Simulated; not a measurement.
# Bi2Tl2Cl2, r2SCAN: a self-consistent calculation at fixed positions

Program: an electronic-structure code (development build), plane waves with its own PAW datasets. The cell is a known structure type with other elements put in, then strained and with its atoms displaced. It was generated, and needn't be a real material.

## Input

Lengths are in Å, energies in eV and positions fractional. Keys for the starting density, mixing and convergence are left out.

```yaml
crystal:
  lattice:
    - [4.185989, 0.013994, -0.036599]
    - [0.013994, 4.221317, 0.042267]
    - [-0.064518, 0.074509, 7.29084]
  atoms:
    - { symbol: Bi, position: [0.997914, 0.482184, 0.135509] }
    - { symbol: Bi, position: [0.508749, 0.980372, 0.871966] }
    - { symbol: Tl, position: [0.001328, 0.98818, 0.000246] }
    - { symbol: Tl, position: [0.493231, 0.502562, 0.007012] }
    - { symbol: Cl, position: [0.00205, 0.480934, 0.673577] }
    - { symbol: Cl, position: [0.49074, 0.020895, 0.335268] }
kpoints:
  mp_grid: { grid: [4, 4, 3], shift: [0.5, 0.0, 0.0] }
magnetization:
  spin_polarized: false
scf:
  occupations: { method: fermi_dirac }
  lower_state_search: "off"
hamiltonian:
  pseudopotentials: { kind: paw }
  xc: r2scan
basis:
  ecutwfc: 500
```

## Result

- Free energy: -49882.1212 eV per cell, -8313.6869 eV per atom (its zero depends on the PAW datasets)
- Energy extrapolated to zero smearing: -49882.0567 eV per cell
- Valence electrons: 70
- k-points at the start of the run: 24
- Spin: not polarised

Electrons near each atom are the smooth valence density's integral over a sphere (radii in Å: Bi 1.40, Tl 1.40, Cl 1.28). The spheres may overlap, only waves up to 11 Å⁻¹ are summed, and the values aren't ionic charges.

| Atom | Electrons |
|---|---|
| Bi 1 | 14.06 |
| Bi 2 | 14.10 |
| Tl 3 | 12.76 |
| Tl 4 | 12.78 |
| Cl 5 | 6.23 |
| Cl 6 | 6.23 |

Long-wave Fourier components of the smooth valence density, as its integral over the cell times exp(-iG·r), in electrons:

| h k l | d, Å | Re | Im |
|---|---|---|---|
| 0 0 1 | 7.289 | 34.3 | -0.76 |
| 0 1 0 | 4.221 | -0.05 | -0.30 |
| 1 0 0 | 4.185 | 0.03 | -0.09 |
| 0 1 1 | 3.685 | -1.57 | 7.89 |
| 1 0 -1 | 3.658 | 0.38 | 5.95 |
| 0 0 2 | 3.644 | 10.3 | -0.42 |
| 0 1 -1 | 3.621 | 1.73 | -5.04 |
| 1 0 1 | 3.602 | -0.55 | -5.52 |
| 1 1 0 | 2.982 | -8.91 | -1.00 |
| 1 -1 0 | 2.962 | -8.72 | 1.79 |
| 0 1 2 | 2.787 | -0.66 | 21.3 |
| 1 0 -2 | 2.773 | -0.74 | 18.9 |
| 1 -1 -1 | 2.770 | 7.07 | 1.43 |
| 1 1 1 | 2.762 | 5.92 | -0.48 |

This state isn't known to be the ground state.
